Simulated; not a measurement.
# Na2MgC2O6, r2SCAN: a self-consistent calculation at fixed positions

Program: an electronic-structure code (development build), plane waves with its own PAW datasets. The cell is strained, with displaced atoms. It was generated, and needn't be a real material.

## Input

Lengths are in Å, energies in eV and positions fractional. Keys for the starting density, mixing and convergence are left out.

```yaml
crystal:
  lattice:
    - [2.531185, 4.320136, 0.045085]
    - [-2.511586, 4.30882, 0.004895]
    - [0.037947, -2.844379, 5.590419]
  atoms:
    - { symbol: Na, position: [0.210142, 0.184583, 0.628606] }
    - { symbol: Na, position: [0.820044, 0.764786, 0.388905] }
    - { symbol: Mg, position: [0.012087, 0.957206, 0.992204] }
    - { symbol: C, position: [0.594377, 0.544744, 0.754958] }
    - { symbol: C, position: [0.431629, 0.391231, 0.234655] }
    - { symbol: O, position: [0.791358, 0.281199, 0.761545] }
    - { symbol: O, position: [0.658047, 0.818903, 0.788253] }
    - { symbol: O, position: [0.320791, 0.661062, 0.79091] }
    - { symbol: O, position: [0.203182, 0.682579, 0.242398] }
    - { symbol: O, position: [0.318057, 0.191858, 0.231024] }
    - { symbol: O, position: [0.730004, 0.284348, 0.23882] }
kpoints:
  mp_grid: { grid: [4, 4, 3], shift: [0.0, 0.5, 0.5] }
magnetization:
  spin_polarized: false
scf:
  occupations: { method: fermi_dirac }
  lower_state_search: "off"
hamiltonian:
  pseudopotentials: { kind: paw }
  xc: r2scan
basis:
  ecutwfc: 500
```

## Result

- Free energy: -8823.5300 eV per cell, -802.1391 eV per atom (its zero depends on the PAW datasets)
- Energy extrapolated to zero smearing: -8823.5300 eV per cell
- Valence electrons: 72
- k-points at the start of the run: 24
- Spin: not polarised

Electrons near each atom are the smooth valence density's integral over a sphere (radii in Å: Na 1.40, Mg 1.40, C 1.06, O 0.95). The spheres may overlap, only waves up to 11 Å⁻¹ are summed, and the values aren't ionic charges.

| Atom | Electrons |
|---|---|
| Na 1 | 8.35 |
| Na 2 | 8.32 |
| Mg 3 | 9.49 |
| C 4 | 5.82 |
| C 5 | 5.42 |
| O 6 | 6.12 |
| O 7 | 5.81 |
| O 8 | 6.04 |
| O 9 | 5.94 |
| O 10 | 5.90 |
| O 11 | 5.95 |

Long-wave Fourier components of the smooth valence density, as the integral over the cell of the density times exp(-iG·r), in electrons:

| h k l | d, Å | Re | Im |
|---|---|---|---|
| 0 0 1 | 5.606 | 1.96 | 0.74 |
| 1 0 0 | 4.242 | 3.25 | -0.60 |
| 0 1 0 | 4.199 | 3.85 | 0.71 |
| 1 1 -1 | 4.168 | 1.54 | 0.46 |
| 0 1 -1 | 3.873 | 6.21 | 0.73 |
| 1 1 0 | 3.857 | 6.57 | 1.86 |
| 1 0 -1 | 3.841 | 4.61 | 1.37 |
| 1 0 1 | 3.057 | 0.89 | -3.14 |
| 0 1 1 | 3.010 | 3.17 | 3.32 |
| 1 1 -2 | 2.994 | 3.21 | 0.13 |
| 0 0 2 | 2.803 | -20.7 | 3.06 |
| 0 1 -2 | 2.670 | 28.2 | 7.00 |
| 1 1 1 | 2.668 | 26.8 | 2.78 |
| 1 0 -2 | 2.639 | 26.2 | -0.25 |

This state isn't known to be the ground state.
